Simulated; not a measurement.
# O8Fe2BaP2, a composed functional +U: a self-consistent calculation at fixed positions

Program: an electronic-structure code (development build), plane waves with its own PAW datasets. The cell is a known structure type with other elements put in, at an estimated volume. It was generated, and needn't be a real material.

## Input

Lengths are in Å, energies in eV and positions fractional. Keys for the starting density, mixing and convergence are left out.

```yaml
crystal:
  lattice:
    - [2.42491154, 4.20006848, 0.0]
    - [-2.42491154, 4.20006848, 0.0]
    - [0.0, -2.80004565, 7.83819357]
  atoms:
    - { symbol: O, position: [0.56087, 0.24037, 0.65541] }
    - { symbol: O, position: [0.85417, 0.56087, 0.65541] }
    - { symbol: O, position: [0.24037, 0.85417, 0.65541] }
    - { symbol: O, position: [0.43913, 0.75963, 0.34459] }
    - { symbol: O, position: [0.14583, 0.43913, 0.34459] }
    - { symbol: O, position: [0.75963, 0.14583, 0.34459] }
    - { symbol: Fe, position: [0.16894, 0.16894, 0.50682] }
    - { symbol: Fe, position: [0.83106, 0.83106, 0.49318] }
    - { symbol: Ba, position: [0.0, 0.0, 0.0] }
    - { symbol: P, position: [0.57333, 0.57343, 0.72009] }
    - { symbol: P, position: [0.42667, 0.42657, 0.27991] }
    - { symbol: O, position: [0.63793, 0.63803, 0.91389] }
    - { symbol: O, position: [0.36207, 0.36197, 0.08611] }
kpoints:
  mp_grid: { grid: [4, 4, 3], shift: [0.5, 0.5, 0.0] }
magnetization:
  spin_polarized: false
scf:
  occupations: { method: fermi_dirac }
  lower_state_search: "off"
hamiltonian:
  pseudopotentials: { kind: paw }
  xc:
    exchange: { pbe: { weight: 1.0, kappa: 1.022, mu: 0.2081 } }
    correlation: pbesol
  hubbard:
    projectors: all-electron-ortho-atomic
    sites: [{ species: Fe, l: d, u_eff: 1.23 }]
basis:
  ecutwfc: 420
```

## Result

- Free energy: -20985.1519 eV per cell, -1614.2425 eV per atom (its zero depends on the PAW datasets)
- Energy extrapolated to zero smearing: -20985.1486 eV per cell
- Valence electrons: 100
- k-points at the start of the run: 24
- Spin: not polarised

Electrons near each atom are the smooth valence density's integral over a sphere (radii in Å: O 0.95, Fe 1.40, Ba 1.40, P 1.39). The spheres may overlap, only waves up to 11 Å⁻¹ are summed, and the values aren't ionic charges.

| Atom | Electrons |
|---|---|
| O 1 | 5.88 |
| O 2 | 5.88 |
| O 3 | 5.88 |
| O 4 | 5.88 |
| O 5 | 5.88 |
| O 6 | 5.88 |
| Fe 7 | 15.80 |
| Fe 8 | 15.80 |
| Ba 9 | 7.30 |
| P 10 | 9.40 |
| P 11 | 9.40 |
| O 12 | 5.89 |
| O 13 | 5.89 |

Eigenvalues of the Hubbard occupation matrices (for one spin):

- Fe 7 3d: 0.16 0.16 0.99 0.99 0.99
- Fe 8 3d: 0.16 0.16 0.99 0.99 0.99

Long-wave Fourier components of the smooth valence density, as its integral over the cell times exp(-iG·r), in electrons:

| h k l | d, Å | Re | Im |
|---|---|---|---|
| 0 0 1 | 7.838 | -32.8 | 0.00 |
| 0 1 0 | 4.135 | 4.02 | 0.00 |
| 1 0 0 | 4.135 | 4.01 | 0.00 |
| 1 1 -1 | 4.135 | 4.01 | 0.00 |
| 0 1 -1 | 3.955 | -4.26 | 0.00 |
| 1 0 -1 | 3.955 | -4.27 | 0.00 |
| 1 1 0 | 3.955 | -4.27 | 0.00 |
| 0 0 2 | 3.919 | 19.6 | 0.00 |
| 0 1 1 | 3.417 | -16.9 | 0.00 |
| 1 0 1 | 3.417 | -16.9 | 0.00 |
| 1 1 -2 | 3.417 | -16.9 | 0.00 |
| 0 1 -2 | 3.133 | 21.9 | 0.00 |
| 1 0 -2 | 3.133 | 21.9 | 0.00 |
| 1 1 1 | 3.133 | 21.9 | 0.00 |

This state isn't known to be the ground state.
